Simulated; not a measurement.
# Se4F4Co2, r2SCAN +U: a self-consistent calculation at fixed positions

Program: an electronic-structure code (development build), plane waves with its own PAW datasets. The cell is a known structure type with other elements put in, at an estimated volume. It was generated, and needn't be a real material.

## Input

Lengths are in Å, energies in eV and positions fractional. Keys for the starting density, mixing and convergence are left out.

```yaml
crystal:
  lattice:
    - [2.92212946, 4.98178934, 0.0]
    - [-2.86697186, 4.98178934, 0.0]
    - [-0.06550584, -2.73962137, 5.74095641]
  atoms:
    - { symbol: Se, position: [0.0388, 0.7434, 0.1332] }
    - { symbol: Se, position: [0.9612, 0.2566, 0.8668] }
    - { symbol: F, position: [0.6519, 0.582, 0.2301] }
    - { symbol: F, position: [0.3481, 0.418, 0.7699] }
    - { symbol: Se, position: [0.0907, 0.0785, 0.3254] }
    - { symbol: Se, position: [0.9093, 0.9215, 0.6746] }
    - { symbol: Co, position: [0.2534, 0.8742, 0.0003] }
    - { symbol: Co, position: [0.7466, 0.1258, 0.9997] }
    - { symbol: F, position: [0.5222, 0.8284, 0.77] }
    - { symbol: F, position: [0.4778, 0.1716, 0.23] }
  symmetry: { detect: false, time_reversal: true }
kpoints:
  mp_grid: { grid: [4, 4, 3], shift: [0.0, 0.5, 0.5] }
magnetization:
  spin_polarized: true
scf:
  occupations: { method: fermi_dirac }
  lower_state_search: "off"
hamiltonian:
  pseudopotentials: { kind: paw }
  xc: r2scan
  hubbard:
    projectors: all-electron-ortho-atomic
    sites: [{ species: Co, l: d, u_eff: 4.43 }]
total_charge: -1
basis:
  ecutwfc: 500
```

## Result

- Free energy: -35395.9659 eV per cell, -3539.5966 eV per atom (its zero depends on the PAW datasets)
- Energy extrapolated to zero smearing: -35395.9106 eV per cell
- Valence electrons: 127
- k-points at the start of the run: 24
- Spin: collinear
- Total spin moment of the cell: about 0.0 μB

Electrons near each atom are the smooth valence density's integral over a sphere (radii in Å: Se 1.40, F 0.96, Co 1.39). The spheres may overlap, only waves up to 11 Å⁻¹ are summed, and the values aren't ionic charges. The spin moments are the program's own, from other spheres that don't overlap.

| Atom | Electrons | Spin moment, μB |
|---|---|---|
| Se 1 | 15.77 | 0.00 |
| Se 2 | 15.77 | 0.00 |
| F 3 | 6.68 | -0.03 |
| F 4 | 6.68 | 0.03 |
| Se 5 | 15.70 | -0.01 |
| Se 6 | 15.70 | 0.00 |
| Co 7 | 16.99 | -2.02 |
| Co 8 | 16.99 | 2.02 |
| F 9 | 6.67 | -0.04 |
| F 10 | 6.67 | 0.04 |

Long-wave Fourier components of the smooth valence density, as its integral over the cell times exp(-iG·r), in electrons:

| h k l | d, Å | Re | Im |
|---|---|---|---|
| 0 0 1 | 5.741 | 40.0 | 0.00 |
| 1 0 0 | 4.870 | 27.8 | 0.00 |
| 0 1 0 | 4.865 | 38.4 | 0.00 |
| 1 1 -1 | 4.640 | 21.1 | 0.00 |
| 1 1 0 | 4.496 | 32.2 | 0.00 |
| 1 0 -1 | 4.253 | 12.5 | 0.00 |
| 0 1 -1 | 4.209 | 5.21 | 0.00 |
| 0 1 1 | 3.357 | 11.2 | 0.00 |
| 1 0 1 | 3.339 | -3.68 | 0.00 |
| 1 1 -2 | 3.099 | -20.2 | 0.00 |
| 1 1 1 | 2.972 | 11.7 | 0.00 |
| 1 -1 0 | 2.894 | 3.82 | 0.00 |
| 2 1 -1 | 2.878 | -3.74 | 0.00 |
| 0 0 2 | 2.870 | -11.1 | 0.00 |

This state isn't known to be the ground state.
